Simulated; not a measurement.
# NH3, HSE06: a self-consistent calculation at fixed positions

Program: an electronic-structure code (development build), plane waves with its own PAW datasets. The system is an isolated atom, molecule or cluster in a periodic box.

## Input

Lengths are in Å, energies in eV and positions fractional. Keys for the starting density, mixing and convergence are left out.

```yaml
crystal:
  lattice:
    - [8.9403, 0.0, 0.0]
    - [0.0, 8.992418, 0.0]
    - [0.0, 0.0, 9.319903]
  atoms:
    - { symbol: "N", position: [0.528516107, 0.455471606, 0.480240947] }
    - { symbol: H, position: [0.438528625, 0.443509461, 0.420667221] }
    - { symbol: H, position: [0.561471375, 0.564013001, 0.473293226] }
    - { symbol: H, position: [0.476073611, 0.435986999, 0.579332779] }
kpoints:
  mp_grid: { grid: [1, 1, 1], shift: [0, 0, 0] }
magnetization:
  spin_polarized: false
scf:
  occupations: { method: fixed }
hamiltonian:
  pseudopotentials: { kind: paw }
  xc: hse06
basis:
  ecutwfc: 420
```

## Result

- Free energy: -432.5270 eV per cell, -108.1317 eV per atom (its zero depends on the PAW datasets)
- Valence electrons: 8
- k-points at the start of the run: 1
- Spin: not polarised

Electrons near each atom are the smooth valence density's integral over a sphere (radii in Å: N 1.02, H 0.66). The spheres may overlap, only waves up to 11 Å⁻¹ are summed, and the values aren't ionic charges.

| Atom | Electrons |
|---|---|
| N 1 | 5.45 |
| H 2 | 1.04 |
| H 3 | 0.95 |
| H 4 | 0.91 |

Long-wave Fourier components of the smooth valence density, as its integral over the cell times exp(-iG·r), in electrons:

| h k l | d, Å | Re | Im |
|---|---|---|---|
| 0 0 1 | 9.320 | -7.40 | -0.79 |
| 0 1 0 | 8.992 | -7.21 | -1.76 |
| 1 0 0 | 8.940 | -7.37 | 0.87 |
| 0 1 1 | 6.471 | 6.55 | 2.33 |
| 0 1 -1 | 6.471 | 6.82 | 0.89 |
| 1 0 1 | 6.452 | 6.93 | -0.14 |
| 1 0 -1 | 6.452 | 6.74 | -1.56 |
| 1 1 0 | 6.340 | 6.74 | 0.87 |
| 1 -1 0 | 6.340 | 6.57 | -2.41 |
| 1 1 1 | 5.242 | -6.23 | -1.39 |
| 1 1 -1 | 5.242 | -6.30 | -0.09 |
| 1 -1 1 | 5.242 | -6.29 | 1.61 |
| 1 -1 -1 | 5.242 | -5.88 | 2.90 |
| 0 0 2 | 4.660 | 5.88 | 1.36 |

This state isn't known to be the ground state.
